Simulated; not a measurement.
# Br6S2SbI3, PBE: a self-consistent calculation at fixed positions

Program: an electronic-structure code (development build), plane waves with its own PAW datasets. The cell is a known structure type with other elements put in, then strained and with its atoms displaced. It was generated, and needn't be a real material.

## Input

Lengths are in Å, energies in eV and positions fractional. Keys for the starting density, mixing and convergence are left out.

```yaml
crystal:
  lattice:
    - [7.071634, 0.134831, 0.183352]
    - [1.238709, 7.176191, 0.106889]
    - [1.138273, 0.231589, 7.714789]
  atoms:
    - { symbol: Br, position: [0.714166, 0.693377, 0.443685] }
    - { symbol: Br, position: [0.281281, 0.30813, 0.566252] }
    - { symbol: Br, position: [0.846965, 0.226048, 0.49359] }
    - { symbol: Br, position: [0.158749, 0.768578, 0.500624] }
    - { symbol: S, position: [0.490902, 0.24633, 0.903422] }
    - { symbol: S, position: [0.507184, 0.757306, 0.095162] }
    - { symbol: Sb, position: [0.00187, 0.499827, 0.499531] }
    - { symbol: I, position: [0.66421, 0.233011, 0.171927] }
    - { symbol: I, position: [0.334741, 0.762785, 0.831093] }
    - { symbol: I, position: [0.996106, 0.001592, 0.9994] }
    - { symbol: Br, position: [0.097763, 0.476968, 0.196897] }
    - { symbol: Br, position: [0.904266, 0.527728, 0.801657] }
kpoints:
  mp_grid: { grid: [3, 3, 3], shift: [0.0, 0.0, 0.5] }
magnetization:
  spin_polarized: false
scf:
  occupations: { method: fermi_dirac }
  lower_state_search: "off"
hamiltonian:
  pseudopotentials: { kind: paw }
  xc: pbe
basis:
  ecutwfc: 420
```

## Result

- Free energy: -47522.9245 eV per cell, -3960.2437 eV per atom (its zero depends on the PAW datasets)
- Energy extrapolated to zero smearing: -47522.7565 eV per cell
- Valence electrons: 120
- k-points at the start of the run: 14
- Spin: not polarised

Electrons near each atom are the smooth valence density's integral over a sphere (radii in Å: Br 1.40, S 1.32, Sb 1.40, I 1.40). The spheres may overlap, only waves up to 11 Å⁻¹ are summed, and the values aren't ionic charges.

| Atom | Electrons |
|---|---|
| Br 1 | 6.21 |
| Br 2 | 6.23 |
| Br 3 | 6.15 |
| Br 4 | 6.16 |
| S 5 | 4.93 |
| S 6 | 4.93 |
| Sb 7 | 13.76 |
| I 8 | 14.94 |
| I 9 | 14.93 |
| I 10 | 15.01 |
| Br 11 | 6.20 |
| Br 12 | 6.20 |

Long-wave Fourier components of the smooth valence density, as its integral over the cell times exp(-iG·r), in electrons:

| h k l | d, Å | Re | Im |
|---|---|---|---|
| 0 0 1 | 7.680 | 5.96 | 0.07 |
| 0 1 0 | 7.147 | -9.25 | 0.09 |
| 1 0 0 | 6.855 | 16.5 | -0.10 |
| 1 0 1 | 5.585 | 6.00 | 0.23 |
| 1 1 0 | 5.464 | 14.8 | 0.81 |
| 0 1 1 | 5.332 | 9.12 | -0.43 |
| 0 1 -1 | 5.137 | 43.1 | 0.46 |
| 1 1 1 | 4.827 | 41.7 | 0.03 |
| 1 0 -1 | 4.746 | -31.4 | 0.13 |
| 1 -1 0 | 4.554 | -26.1 | 1.20 |
| 1 1 -1 | 4.153 | 18.6 | 0.51 |
| 1 -1 1 | 4.070 | 9.20 | 0.89 |
| 0 0 2 | 3.840 | 19.4 | 0.29 |
| 1 -1 -1 | 3.780 | 8.98 | -0.52 |

This state isn't known to be the ground state.
